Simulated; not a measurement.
# Se4Cu2Al2, r2SCAN: a self-consistent calculation at fixed positions

Program: an electronic-structure code (development build), plane waves with its own PAW datasets. The cell is strained, with displaced atoms. It was generated, and needn't be a real material.

## Input

Lengths are in Å, energies in eV and positions fractional. Keys for the starting density, mixing and convergence are left out.

```yaml
crystal:
  lattice:
    - [-0.022493, 5.633899, -0.006277]
    - [5.57704, -0.022493, 0.027728]
    - [2.750316, 2.811806, -5.459808]
  atoms:
    - { symbol: Se, position: [0.363212, 0.425247, 0.721087] }
    - { symbol: Se, position: [0.625505, 0.117592, 0.244589] }
    - { symbol: Se, position: [0.866814, 0.860456, 0.76559] }
    - { symbol: Se, position: [0.159078, 0.637523, 0.246874] }
    - { symbol: Cu, position: [0.97547, 0.995846, 0.025964] }
    - { symbol: Cu, position: [0.749795, 0.231239, 0.518444] }
    - { symbol: Al, position: [0.471179, 0.501727, 0.031707] }
    - { symbol: Al, position: [0.231679, 0.759859, 0.511256] }
kpoints:
  mp_grid: { grid: [4, 4, 4], shift: [0.0, 0.0, 0.5] }
magnetization:
  spin_polarized: true
  magnetic_field: -109.52
scf:
  occupations: { method: methfessel_paxton, width: 0.0217 }
hamiltonian:
  pseudopotentials: { kind: paw }
  xc: r2scan
basis:
  ecutwfc: 500
```

## Result

- Free energy: -36260.6289 eV per cell, -4532.5786 eV per atom (its zero depends on the PAW datasets)
- Energy extrapolated to zero smearing: -36260.6289 eV per cell
- Valence electrons: 108
- k-points at the start of the run: 32
- Spin: collinear, with every site's spin moment under 0.01 μB

Electrons near each atom are the smooth valence density's integral over a sphere (radii in Å: Se 1.40, Cu 1.40, Al 1.40). The spheres may overlap, only waves up to 11 Å⁻¹ are summed, and the values aren't ionic charges.

| Atom | Electrons |
|---|---|
| Se 1 | 15.27 |
| Se 2 | 15.33 |
| Se 3 | 15.31 |
| Se 4 | 15.41 |
| Cu 5 | 18.62 |
| Cu 6 | 18.43 |
| Al 7 | 2.36 |
| Al 8 | 2.55 |

Long-wave Fourier components of the smooth valence density, as the integral over the cell of the density times exp(-iG·r), in electrons:

| h k l | d, Å | Re | Im |
|---|---|---|---|
| 0 0 1 | 5.470 | -0.58 | -1.27 |
| 1 0 1 | 5.013 | 14.2 | -9.97 |
| 1 0 0 | 5.004 | 13.5 | 15.9 |
| 0 1 0 | 4.989 | 15.4 | -9.41 |
| 0 1 1 | 4.949 | 15.2 | 11.0 |
| 1 -1 0 | 3.979 | -0.91 | 10.7 |
| 1 1 1 | 3.948 | -0.51 | -2.04 |
| 1 -1 1 | 3.231 | 27.7 | 39.8 |
| 1 1 0 | 3.209 | 34.7 | 49.3 |
| 1 -1 -1 | 3.205 | 30.8 | -40.5 |
| 1 1 2 | 3.193 | 30.1 | -49.0 |
| 0 1 -1 | 3.066 | 15.8 | 21.9 |
| 1 0 2 | 3.064 | 14.3 | 17.1 |
| 1 0 -1 | 3.058 | 18.5 | -9.48 |

This state isn't known to be the ground state.
